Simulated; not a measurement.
# S4Co2Ag2, PBE: a self-consistent calculation at fixed positions

Program: an electronic-structure code (development build), plane waves with its own PAW datasets. The cell is disordered. It was generated, and needn't be a real material.

## Input

Lengths are in Å, energies in eV and positions fractional. Keys for the starting density, mixing and convergence are left out.

```yaml
crystal:
  lattice:
    - [5.489594, -0.121835, 0.745511]
    - [-0.34172, 5.906215, 0.454057]
    - [-0.47433, 0.668187, 5.010036]
  atoms:
    - { symbol: S, position: [0.885229, 0.720771, 0.690008] }
    - { symbol: S, position: [0.165724, 0.783955, 0.104959] }
    - { symbol: Co, position: [0.681577, 0.766485, 0.176899] }
    - { symbol: Co, position: [0.622521, 0.084162, 0.684357] }
    - { symbol: S, position: [0.197484, 0.040744, 0.455892] }
    - { symbol: S, position: [0.435778, 0.365473, 0.122224] }
    - { symbol: Ag, position: [0.310885, 0.515911, 0.590425] }
    - { symbol: Ag, position: [0.928219, 0.296985, 0.05412] }
kpoints:
  mp_grid: { grid: [3, 3, 4], shift: [0.0, 0.0, 0.5] }
magnetization:
  spin_polarized: false
scf:
  occupations: { method: fermi_dirac }
  lower_state_search: "off"
hamiltonian:
  pseudopotentials: { kind: paw }
  xc: pbe
basis:
  ecutwfc: 420
```

## Result

- Free energy: -29034.7849 eV per cell, -3629.3481 eV per atom (its zero depends on the PAW datasets)
- Energy extrapolated to zero smearing: -29034.5417 eV per cell
- Valence electrons: 96
- k-points at the start of the run: 18
- Spin: not polarised

Electrons near each atom are the smooth valence density's integral over a sphere (radii in Å: S 1.32, Co 1.39, Ag 1.40). The spheres may overlap, only waves up to 11 Å⁻¹ are summed, and the values aren't ionic charges.

| Atom | Electrons |
|---|---|
| S 1 | 5.06 |
| S 2 | 5.01 |
| Co 3 | 15.95 |
| Co 4 | 15.89 |
| S 5 | 5.03 |
| S 6 | 5.07 |
| Ag 7 | 17.88 |
| Ag 8 | 17.84 |

Long-wave Fourier components of the smooth valence density, as its integral over the cell times exp(-iG·r), in electrons:

| h k l | d, Å | Re | Im |
|---|---|---|---|
| 0 1 0 | 5.781 | -5.07 | -2.23 |
| 1 0 0 | 5.520 | -5.59 | 9.27 |
| 0 0 1 | 4.954 | 3.13 | 0.75 |
| 0 1 1 | 4.239 | 10.0 | -2.37 |
| 1 -1 0 | 4.159 | -2.89 | 25.6 |
| 1 1 0 | 3.845 | -5.93 | 10.6 |
| 1 0 1 | 3.789 | 21.2 | 10.0 |
| 1 0 -1 | 3.593 | 9.00 | 25.4 |
| 0 1 -1 | 3.416 | -9.88 | -7.68 |
| 1 -1 -1 | 3.382 | -2.71 | 17.3 |
| 1 1 1 | 3.343 | -30.0 | -18.8 |
| 1 -1 1 | 3.019 | -3.92 | -14.9 |
| 0 2 0 | 2.890 | -6.64 | -2.47 |
| 1 1 -1 | 2.803 | 19.7 | -28.9 |

This state isn't known to be the ground state.
